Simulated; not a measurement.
# Zr2S2Cu2, a composed functional: a self-consistent calculation at fixed positions

Program: an electronic-structure code (development build), plane waves with its own PAW datasets. The cell is a known structure type with other elements put in, at an estimated volume. It was generated, and needn't be a real material.

## Input

Lengths are in Å, energies in eV and positions fractional. Keys for the starting density, mixing and convergence are left out.

```yaml
crystal:
  lattice:
    - [3.56312901, 0.0, 0.0]
    - [0.0, 3.56312901, 0.0]
    - [0.0, 0.0, 7.87995899]
  atoms:
    - { symbol: Zr, position: [0.0, 0.5, 0.276] }
    - { symbol: Zr, position: [0.5, 0.0, 0.724] }
    - { symbol: S, position: [0.0, 0.5, 0.622] }
    - { symbol: S, position: [0.5, 0.0, 0.378] }
    - { symbol: Cu, position: [0.0, 0.0, 0.0] }
    - { symbol: Cu, position: [0.5, 0.5, 0.0] }
kpoints:
  mp_grid: { grid: [5, 5, 3], shift: [0.0, 0.0, 0.0] }
magnetization:
  spin_polarized: false
scf:
  occupations: { method: fermi_dirac }
  lower_state_search: "off"
hamiltonian:
  pseudopotentials: { kind: paw }
  xc: { exchange: { rpbe: 0.89, slater: 0.11 }, correlation: vwn5 }
basis:
  ecutwfc: 420
```

## Result

- Free energy: -23575.9470 eV per cell, -3929.3245 eV per atom (its zero depends on the PAW datasets)
- Energy extrapolated to zero smearing: -23575.8553 eV per cell
- Valence electrons: 74
- k-points at the start of the run: 12
- Spin: not polarised

Electrons near each atom are the smooth valence density's integral over a sphere (radii in Å: Zr 1.40, S 1.32, Cu 1.40). The spheres may overlap, only waves up to 11 Å⁻¹ are summed, and the values aren't ionic charges.

| Atom | Electrons |
|---|---|
| Zr 1 | 10.02 |
| Zr 2 | 10.02 |
| S 3 | 5.58 |
| S 4 | 5.58 |
| Cu 5 | 18.65 |
| Cu 6 | 18.65 |

Long-wave Fourier components of the smooth valence density, as its integral over the cell times exp(-iG·r), in electrons:

| h k l | d, Å | Re | Im |
|---|---|---|---|
| 0 0 1 | 7.880 | 25.3 | 0.00 |
| 0 0 2 | 3.940 | 18.0 | 0.00 |
| 0 1 1 | 3.247 | 0.00 | 8.50 |
| 0 1 -1 | 3.247 | 0.00 | -8.50 |
| 1 0 1 | 3.247 | 0.00 | -8.50 |
| 1 0 -1 | 3.247 | 0.00 | 8.50 |
| 0 1 2 | 2.643 | 0.00 | 0.95 |
| 0 1 -2 | 2.643 | 0.00 | -0.95 |
| 1 0 2 | 2.643 | 0.00 | -0.95 |
| 1 0 -2 | 2.643 | 0.00 | 0.95 |
| 0 0 3 | 2.627 | 34.8 | 0.00 |
| 1 1 0 | 2.519 | 13.4 | 0.00 |
| 1 -1 0 | 2.519 | 13.4 | 0.00 |
| 1 1 1 | 2.400 | 29.7 | 0.00 |

This state isn't known to be the ground state.
